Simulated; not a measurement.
# NSr2H, a composed functional: a self-consistent calculation at fixed positions

Program: an electronic-structure code (development build), plane waves with its own PAW datasets. The cell is a known structure type with other elements put in, then strained and with its atoms displaced. It was generated, and needn't be a real material.

## Input

Lengths are in Å, energies in eV and positions fractional. Keys for the starting density, mixing and convergence are left out.

```yaml
crystal:
  lattice:
    - [3.821664, 0.000225, 0.008498]
    - [-1.910637, 3.270213, -0.015951]
    - [0.014289, -2.203141, 6.437764]
  atoms:
    - { symbol: "N", position: [0.526842, 0.999638, 0.46556] }
    - { symbol: Sr, position: [0.228998, 0.425999, 0.763366] }
    - { symbol: Sr, position: [0.694533, 0.476659, 0.249421] }
    - { symbol: H, position: [0.011862, 0.012311, 0.03802] }
kpoints:
  mp_grid: { grid: [3, 4, 2], shift: [0, 0, 0] }
magnetization:
  spin_polarized: false
scf:
  occupations: { method: fermi_dirac, width: 0.0403 }
hamiltonian:
  pseudopotentials: { kind: paw }
  xc:
    exchange: pbe
    correlation: pbe
    exx: { coeff: 0.149, omega: 0.26 }
basis:
  ecutwfc: 420
```

## Result

The hybrid ran on the mesh above. Its free energy and density were then corrected to a 6×6×3 mesh, by adding the change that a PBE run showed between the two meshes.

- Free energy: -7492.4198 eV per cell, -1873.1049 eV per atom (its zero depends on the PAW datasets)
- Valence electrons: 26
- k-points at the start of the run: 14
- Spin: not polarised

Electrons near each atom are the smooth valence density's integral over a sphere (radii in Å: N 1.02, Sr 1.40, H 0.66). The spheres may overlap, only waves up to 11 Å⁻¹ are summed, and the values aren't ionic charges.

| Atom | Electrons |
|---|---|
| N 1 | 4.59 |
| Sr 2 | 8.03 |
| Sr 3 | 8.16 |
| H 4 | 0.64 |

Long-wave Fourier components of the smooth valence density, as its integral over the cell times exp(-iG·r), in electrons:

| h k l | d, Å | Re | Im |
|---|---|---|---|
| 0 0 1 | 6.430 | -3.27 | -1.39 |
| 1 0 0 | 3.253 | -3.96 | 0.38 |
| 1 -1 0 | 3.248 | -0.20 | 0.43 |
| 0 1 -1 | 3.228 | -4.76 | 0.22 |
| 0 0 2 | 3.215 | -5.83 | 1.94 |
| 1 -1 1 | 3.129 | -4.77 | 0.94 |
| 1 0 -1 | 3.122 | -5.14 | -3.92 |
| 0 1 0 | 3.090 | -4.65 | -2.92 |
| 1 0 1 | 2.724 | 11.9 | 1.53 |
| 0 1 -2 | 2.716 | 10.9 | 1.91 |
| 1 -1 -1 | 2.714 | 11.7 | -1.24 |
| 1 -1 2 | 2.517 | -4.72 | -0.62 |
| 1 0 -2 | 2.507 | -1.62 | 1.81 |
| 0 1 1 | 2.486 | -1.35 | -0.59 |

This state isn't known to be the ground state.
